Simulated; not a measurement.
# Ba4Ir4Si4, PBE: a self-consistent calculation at fixed positions

Program: an electronic-structure code (development build), plane waves with its own PAW datasets. The cell is a known structure type with other elements put in, at an estimated volume. It was generated, and needn't be a real material.

## Input

Lengths are in Å, energies in eV and positions fractional. Keys for the starting density, mixing and convergence are left out.

```yaml
crystal:
  lattice:
    - [6.101485, 0.0, 0.0]
    - [0.0, 4.28811, 0.0]
    - [0.0, 0.0, 12.25919]
  atoms:
    - { symbol: Ba, position: [0.11787, 0.25, 0.352] }
    - { symbol: Ba, position: [0.38213, 0.75, 0.852] }
    - { symbol: Ba, position: [0.61787, 0.25, 0.148] }
    - { symbol: Ba, position: [0.88213, 0.75, 0.648] }
    - { symbol: Ir, position: [0.09597, 0.25, 0.04111] }
    - { symbol: Ir, position: [0.40403, 0.75, 0.54111] }
    - { symbol: Ir, position: [0.59597, 0.25, 0.45889] }
    - { symbol: Ir, position: [0.90403, 0.75, 0.95889] }
    - { symbol: Si, position: [0.36901, 0.25, 0.62128] }
    - { symbol: Si, position: [0.13099, 0.75, 0.12128] }
    - { symbol: Si, position: [0.86901, 0.25, 0.87872] }
    - { symbol: Si, position: [0.63099, 0.75, 0.37872] }
kpoints:
  mp_grid: { grid: [3, 4, 2], shift: [0.0, 0.5, 0.0] }
magnetization:
  spin_polarized: false
scf:
  occupations: { method: gaussian, width: 0.025 }
  lower_state_search: "off"
hamiltonian:
  pseudopotentials: { kind: paw }
  xc: pbe
basis:
  ecutwfc: 420
```

## Result

- Free energy: -74089.2814 eV per cell, -6174.1068 eV per atom (its zero depends on the PAW datasets)
- Energy extrapolated to zero smearing: -74089.2814 eV per cell
- Valence electrons: 124
- k-points at the start of the run: 8
- Spin: not polarised

Electrons near each atom are the smooth valence density's integral over a sphere (radii in Å: Ba 1.40, Ir 1.40, Si 1.40). The spheres may overlap, only waves up to 11 Å⁻¹ are summed, and the values aren't ionic charges.

| Atom | Electrons |
|---|---|
| Ba 1 | 7.37 |
| Ba 2 | 7.37 |
| Ba 3 | 7.37 |
| Ba 4 | 7.37 |
| Ir 5 | 16.21 |
| Ir 6 | 16.21 |
| Ir 7 | 16.21 |
| Ir 8 | 16.21 |
| Si 9 | 3.63 |
| Si 10 | 3.63 |
| Si 11 | 3.63 |
| Si 12 | 3.63 |

Long-wave Fourier components of the smooth valence density, as its integral over the cell times exp(-iG·r), in electrons:

| h k l | d, Å | Re | Im |
|---|---|---|---|
| 0 0 2 | 6.130 | 44.0 | 0.00 |
| 1 0 1 | 5.462 | 39.2 | 0.00 |
| 1 0 -1 | 5.462 | 39.2 | 0.00 |
| 1 0 2 | 4.324 | -6.67 | 0.00 |
| 1 0 -2 | 4.324 | 6.67 | 0.00 |
| 0 1 1 | 4.048 | -24.4 | 0.00 |
| 0 1 -1 | 4.048 | 24.4 | 0.00 |
| 1 0 3 | 3.395 | 34.9 | 0.00 |
| 1 0 -3 | 3.395 | 34.9 | 0.00 |
| 1 1 1 | 3.373 | -14.6 | 0.00 |
| 1 1 -1 | 3.373 | -14.6 | 0.00 |
| 1 -1 1 | 3.373 | 14.6 | 0.00 |
| 1 -1 -1 | 3.373 | 14.6 | 0.00 |
| 0 0 4 | 3.065 | 4.31 | 0.00 |

This state isn't known to be the ground state.
